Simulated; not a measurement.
# NiMn3N, B3LYP5: a self-consistent calculation at fixed positions

Program: an electronic-structure code (development build), plane waves with its own PAW datasets. The cell is strained, with displaced atoms. It was generated, and needn't be a real material.

## Input

Lengths are in Å, energies in eV and positions fractional. Keys for the starting density, mixing and convergence are left out.

```yaml
crystal:
  lattice:
    - [3.888951, 0.024451, -0.046768]
    - [0.024451, 3.895187, 0.023143]
    - [-0.046768, 0.023143, 4.021404]
  atoms:
    - { symbol: Ni, position: [0.982914, 0.001534, 0.986363], spin: 2.0 }
    - { symbol: Mn, position: [0.032817, 0.480013, 0.477042], spin: 4.5 }
    - { symbol: Mn, position: [0.477827, 0.05993, 0.511367], spin: 4.5 }
    - { symbol: Mn, position: [0.502362, 0.523288, 0.991791], spin: 4.5 }
    - { symbol: "N", position: [0.487688, 0.481565, 0.489583] }
kpoints:
  mp_grid: { grid: [5, 5, 5], shift: [0, 0, 0] }
magnetization:
  spin_polarized: true
scf:
  occupations: { method: gaussian, width: 0.046 }
hamiltonian:
  pseudopotentials: { kind: paw }
  xc: b3lyp5
basis:
  ecutwfc: 420
```

## Result

- Free energy: -17932.3500 eV per cell, -3586.4700 eV per atom (its zero depends on the PAW datasets)
- Energy extrapolated to zero smearing: -17932.3499 eV per cell
- Valence electrons: 68
- k-points at the start of the run: 63
- Spin: collinear
- Total spin moment of the cell: about 3.9 μB

Electrons near each atom are the smooth valence density's integral over a sphere (radii in Å: Ni 1.38, Mn 1.40, N 1.02). The spheres may overlap, only waves up to 11 Å⁻¹ are summed, and the values aren't ionic charges. The spin moments are the program's own, from other spheres that don't overlap.

| Atom | Electrons | Spin moment, μB |
|---|---|---|
| Ni 1 | 17.60 | 0.29 |
| Mn 2 | 14.99 | -3.01 |
| Mn 3 | 15.31 | 2.74 |
| Mn 4 | 14.60 | 3.45 |
| N 5 | 5.48 | -0.02 |

Long-wave Fourier components of the smooth valence density, as the integral over the cell of the density times exp(-iG·r), in electrons:

| h k l | d, Å | Re | Im |
|---|---|---|---|
| 0 0 1 | 4.020 | -0.57 | 0.81 |
| 0 1 0 | 3.895 | -1.15 | -4.76 |
| 1 0 0 | 3.888 | -0.80 | -2.60 |
| 1 0 -1 | 2.829 | 6.99 | 6.56 |
| 0 1 1 | 2.814 | 7.14 | 9.60 |
| 0 1 -1 | 2.781 | 7.10 | 3.70 |
| 1 1 0 | 2.769 | 6.54 | 3.51 |
| 1 0 1 | 2.762 | 6.22 | 3.94 |
| 1 -1 0 | 2.734 | 8.10 | 1.02 |
| 1 1 -1 | 2.290 | 34.1 | -5.33 |
| 1 -1 -1 | 2.288 | 32.1 | 2.15 |
| 1 1 1 | 2.272 | 33.8 | -1.54 |
| 1 -1 1 | 2.235 | 32.6 | 5.80 |
| 0 0 2 | 2.010 | 34.9 | 3.96 |

This state isn't known to be the ground state.
